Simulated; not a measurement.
# MnSbPd2, a composed functional: a self-consistent calculation at fixed positions

Program: an electronic-structure code (development build), plane waves with its own PAW datasets. The cell is strained, with displaced atoms. It was generated, and needn't be a real material.

## Input

Lengths are in Å, energies in eV and positions fractional. Keys for the starting density, mixing and convergence are left out.

```yaml
crystal:
  lattice:
    - [-0.041658, 3.20014, 3.20356]
    - [3.205668, -0.11329, 3.275192]
    - [3.194266, 3.26037, -0.101888]
  atoms:
    - { symbol: Mn, position: [0.904117, 0.003993, 0.052608], spin: 4.5 }
    - { symbol: Sb, position: [0.503067, 0.49331, 0.504882], spin: 0.0 }
    - { symbol: Pd, position: [0.261414, 0.217336, 0.330231], spin: 1.0 }
    - { symbol: Pd, position: [0.818326, 0.721229, 0.74866], spin: 1.0 }
kpoints:
  mp_grid: { grid: [3, 3, 3], shift: [0, 0, 0] }
magnetization:
  spin_polarized: true
scf:
  occupations: { method: fermi_dirac }
hamiltonian:
  pseudopotentials: { kind: paw }
  xc:
    exchange: hjs_pbesol
    correlation: pbesol
    exx: { coeff: 0.25, omega: 0.257 }
basis:
  ecutwfc: 420
```

## Result

The hybrid ran on the mesh above. Its free energy and density were then corrected to a 5×5×5 mesh, by adding the change that a PBEsol run showed between the two meshes.

- Free energy: -24165.6929 eV per cell, -6041.4232 eV per atom (its zero depends on the PAW datasets)
- Valence electrons: 66
- k-points at the start of the run: 14
- Spin: collinear
- Total spin moment of the cell: about 4.5 μB

Electrons near each atom are the smooth valence density's integral over a sphere (radii in Å: Mn 1.40, Sb 1.40, Pd 1.40). The spheres may overlap, only waves up to 11 Å⁻¹ are summed, and the values aren't ionic charges. The spin moments are the program's own, from other spheres that don't overlap.

| Atom | Electrons | Spin moment, μB |
|---|---|---|
| Mn 1 | 14.11 | 4.20 |
| Sb 2 | 13.21 | -0.04 |
| Pd 3 | 17.49 | 0.10 |
| Pd 4 | 17.46 | 0.10 |

Long-wave Fourier components of the smooth valence density, as the integral over the cell of the density times exp(-iG·r), in electrons:

| h k l | d, Å | Re | Im |
|---|---|---|---|
| 0 1 0 | 3.844 | 1.48 | -0.68 |
| 0 0 1 | 3.826 | -6.22 | -1.75 |
| 1 0 0 | 3.736 | 3.79 | 5.58 |
| 1 1 1 | 3.672 | 2.52 | 2.39 |
| 1 1 0 | 3.287 | -5.96 | 7.63 |
| 1 0 1 | 3.283 | -1.94 | 14.5 |
| 0 1 1 | 3.220 | -4.50 | -2.34 |
| 0 1 -1 | 2.387 | 31.8 | 10.9 |
| 1 -1 0 | 2.318 | 29.9 | -3.07 |
| 1 0 -1 | 2.312 | 28.3 | 6.88 |
| 1 2 1 | 2.289 | 32.8 | 0.09 |
| 1 1 2 | 2.280 | 29.5 | -9.84 |
| 2 1 1 | 2.264 | 27.0 | -3.10 |
| 1 -1 1 | 2.013 | 0.36 | 3.66 |

This state isn't known to be the ground state. The atoms' spin moments are those before the correction to the finer mesh.
